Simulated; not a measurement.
# Pr2Se6Yb2, r2SCAN: a self-consistent calculation at fixed positions

Program: an electronic-structure code (development build), plane waves with its own PAW datasets. The cell is a slab in vacuum. It was generated, and needn't be a real material.

## Input

Lengths are in Å, energies in eV and positions fractional. Keys for the starting density, mixing and convergence are left out.

```yaml
crystal:
  lattice:
    - [4.033959, 0.0, 0.0]
    - [-0.101575, 9.859086, 0.0]
    - [0.0, 0.0, 18.292911]
  atoms:
    - { symbol: Pr, position: [0.19505, 0.250199, 0.329994] }
    - { symbol: Pr, position: [0.653218, 0.759112, 0.323082] }
    - { symbol: Se, position: [0.661326, 0.074694, 0.26631] }
    - { symbol: Se, position: [0.723545, 0.559548, 0.03169] }
    - { symbol: Se, position: [0.700335, 0.923663, 0.032113] }
    - { symbol: Se, position: [0.743743, 0.450542, 0.254481] }
    - { symbol: Yb, position: [0.233574, 0.998493, 0.134494] }
    - { symbol: Yb, position: [0.158831, 0.538105, 0.126095] }
    - { symbol: Se, position: [0.229426, 0.268392, 0.078671] }
    - { symbol: Se, position: [0.22059, 0.763347, 0.217635] }
kpoints:
  mp_grid: { grid: [5, 2, 1], shift: [0.5, 0.0, 0.0] }
magnetization:
  spin_polarized: false
scf:
  occupations: { method: fermi_dirac }
  lower_state_search: standard
hamiltonian:
  pseudopotentials: { kind: paw }
  xc: r2scan
basis:
  ecutwfc: 500
```

## Result

- Free energy: -74385.5709 eV per cell, -7438.5571 eV per atom (its zero depends on the PAW datasets)
- Energy extrapolated to zero smearing: -74385.0218 eV per cell
- Valence electrons: 170
- k-points at the start of the run: 6
- Spin: not polarised

Electrons near each atom are the smooth valence density's integral over a sphere (radii in Å: Pr 1.40, Se 1.40, Yb 1.40). The spheres may overlap, only waves up to 11 Å⁻¹ are summed, and the values aren't ionic charges.

| Atom | Electrons |
|---|---|
| Pr 1 | 10.36 |
| Pr 2 | 10.42 |
| Se 3 | 15.09 |
| Se 4 | 14.95 |
| Se 5 | 14.83 |
| Se 6 | 15.00 |
| Yb 7 | 21.95 |
| Yb 8 | 22.07 |
| Se 9 | 14.82 |
| Se 10 | 15.28 |

Long-wave Fourier components of the smooth valence density, as its integral over the cell times exp(-iG·r), in electrons:

| h k l | d, Å | Re | Im |
|---|---|---|---|
| 0 0 1 | 18.293 | 67.1 | -118 |
| 0 1 0 | 9.859 | -0.79 | 6.72 |
| 0 0 2 | 9.146 | -24.1 | -53.1 |
| 0 1 1 | 8.679 | -0.81 | 6.08 |
| 0 1 -1 | 8.679 | -6.46 | 8.36 |
| 0 1 2 | 6.705 | 1.68 | 2.96 |
| 0 1 -2 | 6.705 | -9.93 | -3.09 |
| 0 0 3 | 6.098 | 9.82 | -14.5 |
| 0 1 3 | 5.186 | -6.75 | -2.23 |
| 0 1 -3 | 5.186 | 5.44 | -9.41 |
| 0 2 0 | 4.929 | 30.6 | -3.59 |
| 0 2 1 | 4.760 | 31.4 | -15.9 |
| 0 2 -1 | 4.760 | 39.9 | 14.5 |
| 0 0 4 | 4.573 | 3.38 | -40.0 |

This state isn't known to be the ground state.
